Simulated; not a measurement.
# SBeO4, PBE: a self-consistent calculation at fixed positions

Program: an electronic-structure code (development build), plane waves with its own PAW datasets. The cell matches entry 1528540 of the Crystallography Open Database, at 1.024 times its volume per atom.

## Input

Lengths are in Å, energies in eV and positions fractional. Keys for the starting density, mixing and convergence are left out.

```yaml
crystal:
  lattice:
    - [0.0, 4.525132, 0.0]
    - [4.525132, 0.0, 0.0]
    - [2.262566, 2.262566, -3.476994]
  atoms:
    - { symbol: S, position: [0.0, 0.0, 0.0] }
    - { symbol: Be, position: [0.75, 0.25, 0.5] }
    - { symbol: O, position: [0.364, 0.002, 0.74] }
    - { symbol: O, position: [0.998, 0.104, 0.26] }
    - { symbol: O, position: [0.896, 0.258, 0.74] }
    - { symbol: O, position: [0.742, 0.636, 0.26] }
kpoints:
  mp_grid: { grid: [5, 5, 5], shift: [0.0, 0.0, 0.5] }
magnetization:
  spin_polarized: false
scf:
  occupations: { method: fermi_dirac, width: 0.1334 }
  lower_state_search: "off"
hamiltonian:
  pseudopotentials: { kind: paw }
  xc: pbe
basis:
  ecutwfc: 420
```

## Result

- Free energy: -3265.3250 eV per cell, -544.2208 eV per atom (its zero depends on the PAW datasets)
- Energy extrapolated to zero smearing: -3265.3250 eV per cell
- Valence electrons: 32
- k-points at the start of the run: 21
- Spin: not polarised

Electrons near each atom are the smooth valence density's integral over a sphere (radii in Å: S 1.32, Be 1.31, O 0.95). The spheres may overlap, only waves up to 11 Å⁻¹ are summed, and the values aren't ionic charges.

| Atom | Electrons |
|---|---|
| S 1 | 9.53 |
| Be 2 | 5.16 |
| O 3 | 5.98 |
| O 4 | 5.98 |
| O 5 | 5.98 |
| O 6 | 5.98 |

Long-wave Fourier components of the smooth valence density, as its integral over the cell times exp(-iG·r), in electrons:

| h k l | d, Å | Re | Im |
|---|---|---|---|
| 0 1 0 | 3.793 | 8.50 | -5.09 |
| 0 1 1 | 3.793 | 8.50 | 5.09 |
| 1 0 0 | 3.793 | 8.50 | 5.09 |
| 1 0 1 | 3.793 | 8.50 | -5.09 |
| 0 0 1 | 3.477 | 0.89 | 0.00 |
| 1 1 1 | 3.200 | 3.18 | 0.00 |
| 1 -1 0 | 3.200 | 3.18 | 0.00 |
| 1 1 0 | 2.354 | 1.44 | -10.6 |
| 1 1 2 | 2.354 | 1.44 | 10.6 |
| 1 -1 1 | 2.354 | 1.44 | -10.6 |
| 1 -1 -1 | 2.354 | 1.44 | 10.6 |
| 0 2 1 | 2.263 | -5.76 | 0.00 |
| 2 0 1 | 2.263 | -5.76 | 0.00 |
| 0 1 2 | 2.063 | -3.09 | 2.33 |

This state isn't known to be the ground state.
